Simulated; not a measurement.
# Co2AlNbN2Zn2Li2, BLYP: a self-consistent calculation at fixed positions

Program: an electronic-structure code (development build), plane waves with its own PAW datasets. The cell is a stack of two films. It was generated, and needn't be a real material.

## Input

Lengths are in Å, energies in eV and positions fractional. Keys for the starting density, mixing and convergence are left out.

```yaml
crystal:
  lattice:
    - [3.789799, -0.091819, 0.012248]
    - [1.815382, 3.267758, 0.016222]
    - [0.029773, 0.028345, 9.340433]
  atoms:
    - { symbol: Co, position: [0.66318, 0.623562, 0.281906], spin: 3.0 }
    - { symbol: Co, position: [0.985932, 0.942104, 0.056095], spin: 3.0 }
    - { symbol: Al, position: [0.322466, 0.271897, 0.163991] }
    - { symbol: Nb, position: [0.007795, 0.944492, 0.392396], spin: 1.0 }
    - { symbol: "N", position: [0.764273, 0.577145, 0.607857] }
    - { symbol: "N", position: [0.115053, 0.905432, 0.852626] }
    - { symbol: Zn, position: [0.444427, 0.238864, 0.54885] }
    - { symbol: Zn, position: [0.766554, 0.581493, 0.794196] }
    - { symbol: Li, position: [0.100519, 0.918983, 0.672577] }
    - { symbol: Li, position: [0.433071, 0.254679, 0.918154] }
kpoints:
  mp_grid: { grid: [5, 5, 2], shift: [0.0, 0.0, 0.0] }
magnetization:
  spin_polarized: true
scf:
  occupations: { method: fermi_dirac }
hamiltonian:
  pseudopotentials: { kind: paw }
  xc: blyp
total_charge: 1
basis:
  ecutwfc: 420
```

## Result

- Free energy: -23221.5922 eV per cell, -2322.1592 eV per atom (its zero depends on the PAW datasets)
- Energy extrapolated to zero smearing: -23221.4987 eV per cell
- Valence electrons: 89
- k-points at the start of the run: 26
- Spin: collinear
- Total spin moment of the cell: about 0.7 μB

Electrons near each atom are the smooth valence density's integral over a sphere (radii in Å: Co 1.39, Al 1.40, Nb 1.40, N 1.02, Zn 1.40, Li 1.40). The spheres may overlap, only waves up to 11 Å⁻¹ are summed, and the values aren't ionic charges. The spin moments are the program's own, from other spheres that don't overlap.

| Atom | Electrons | Spin moment, μB |
|---|---|---|
| Co 1 | 17.06 | 0.03 |
| Co 2 | 16.79 | 0.71 |
| Al 3 | 2.42 | -0.03 |
| Nb 4 | 11.41 | -0.05 |
| N 5 | 4.81 | 0.01 |
| N 6 | 4.79 | 0.04 |
| Zn 7 | 11.53 | 0.00 |
| Zn 8 | 11.95 | 0.01 |
| Li 9 | 4.18 | 0.00 |
| Li 10 | 3.25 | 0.00 |

Long-wave Fourier components of the smooth valence density, as its integral over the cell times exp(-iG·r), in electrons:

| h k l | d, Å | Re | Im |
|---|---|---|---|
| 0 0 1 | 9.340 | -3.40 | -6.30 |
| 0 0 2 | 4.670 | -1.80 | 3.80 |
| 1 0 0 | 3.357 | 9.03 | 16.5 |
| 0 1 0 | 3.311 | 4.25 | 14.1 |
| 1 1 0 | 3.221 | 9.37 | -5.62 |
| 1 0 1 | 3.162 | 19.1 | -1.14 |
| 1 0 -1 | 3.157 | 10.6 | 0.35 |
| 0 1 1 | 3.127 | 16.0 | 3.03 |
| 0 1 -1 | 3.114 | 1.26 | 11.8 |
| 0 0 3 | 3.113 | 4.83 | 0.05 |
| 1 1 1 | 3.053 | 7.16 | -7.03 |
| 1 1 -1 | 3.037 | 12.7 | 8.19 |
| 1 0 2 | 2.730 | 2.69 | -16.0 |
| 1 0 -2 | 2.723 | 11.1 | -16.0 |

This state isn't known to be the ground state.
